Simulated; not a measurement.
# H2BaGa2, PBE: a self-consistent calculation at fixed positions

Program: an electronic-structure code (development build), plane waves with its own PAW datasets. The cell matches entry 4123998 of the Crystallography Open Database, at 0.972 times its volume per atom.

## Input

Lengths are in Å, energies in eV and positions fractional. Keys for the starting density, mixing and convergence are left out.

```yaml
crystal:
  lattice:
    - [2.243015, 3.885014, 0.0]
    - [-2.243015, 3.885014, 0.0]
    - [0.0, 0.0, 4.853048]
  atoms:
    - { symbol: H, position: [0.3333, 0.3334, 0.1232] }
    - { symbol: H, position: [0.6667, 0.6666, 0.8768] }
    - { symbol: Ba, position: [0.0, 0.0, 0.0] }
    - { symbol: Ga, position: [0.3333, 0.3334, 0.468] }
    - { symbol: Ga, position: [0.6667, 0.6666, 0.532] }
kpoints:
  mp_grid: { grid: [5, 5, 4], shift: [0.0, 0.0, 0.0] }
magnetization:
  spin_polarized: false
scf:
  occupations: { method: methfessel_paxton, width: 0.0718 }
  lower_state_search: "off"
hamiltonian:
  pseudopotentials: { kind: paw }
  xc: pbe
basis:
  ecutwfc: 420
```

## Result

- Free energy: -13549.5300 eV per cell, -2709.9060 eV per atom (its zero depends on the PAW datasets)
- Energy extrapolated to zero smearing: -13549.5297 eV per cell
- Valence electrons: 38
- k-points at the start of the run: 33
- Spin: not polarised

Electrons near each atom are the smooth valence density's integral over a sphere (radii in Å: H 0.66, Ba 1.40, Ga 1.40). The spheres may overlap, only waves up to 11 Å⁻¹ are summed, and the values aren't ionic charges.

| Atom | Electrons |
|---|---|
| H 1 | 0.68 |
| H 2 | 0.68 |
| Ba 3 | 7.38 |
| Ga 4 | 12.19 |
| Ga 5 | 12.19 |

Long-wave Fourier components of the smooth valence density, as its integral over the cell times exp(-iG·r), in electrons:

| h k l | d, Å | Re | Im |
|---|---|---|---|
| 0 0 1 | 4.853 | -14.2 | 0.00 |
| 0 1 0 | 3.885 | -6.10 | 0.00 |
| 1 0 0 | 3.885 | -6.09 | 0.00 |
| 1 1 0 | 3.885 | -6.09 | 0.00 |
| 0 1 1 | 3.033 | 7.88 | 0.00 |
| 0 1 -1 | 3.033 | 16.0 | 0.00 |
| 1 0 1 | 3.033 | 7.88 | 0.00 |
| 1 0 -1 | 3.033 | 16.0 | 0.00 |
| 1 1 1 | 3.033 | 16.0 | 0.00 |
| 1 1 -1 | 3.033 | 7.88 | 0.00 |
| 0 0 2 | 2.426 | 16.8 | 0.00 |
| 1 -1 0 | 2.243 | 17.7 | 0.00 |
| 1 2 0 | 2.243 | 17.7 | 0.00 |
| 2 1 0 | 2.243 | 17.7 | 0.00 |

This state isn't known to be the ground state.
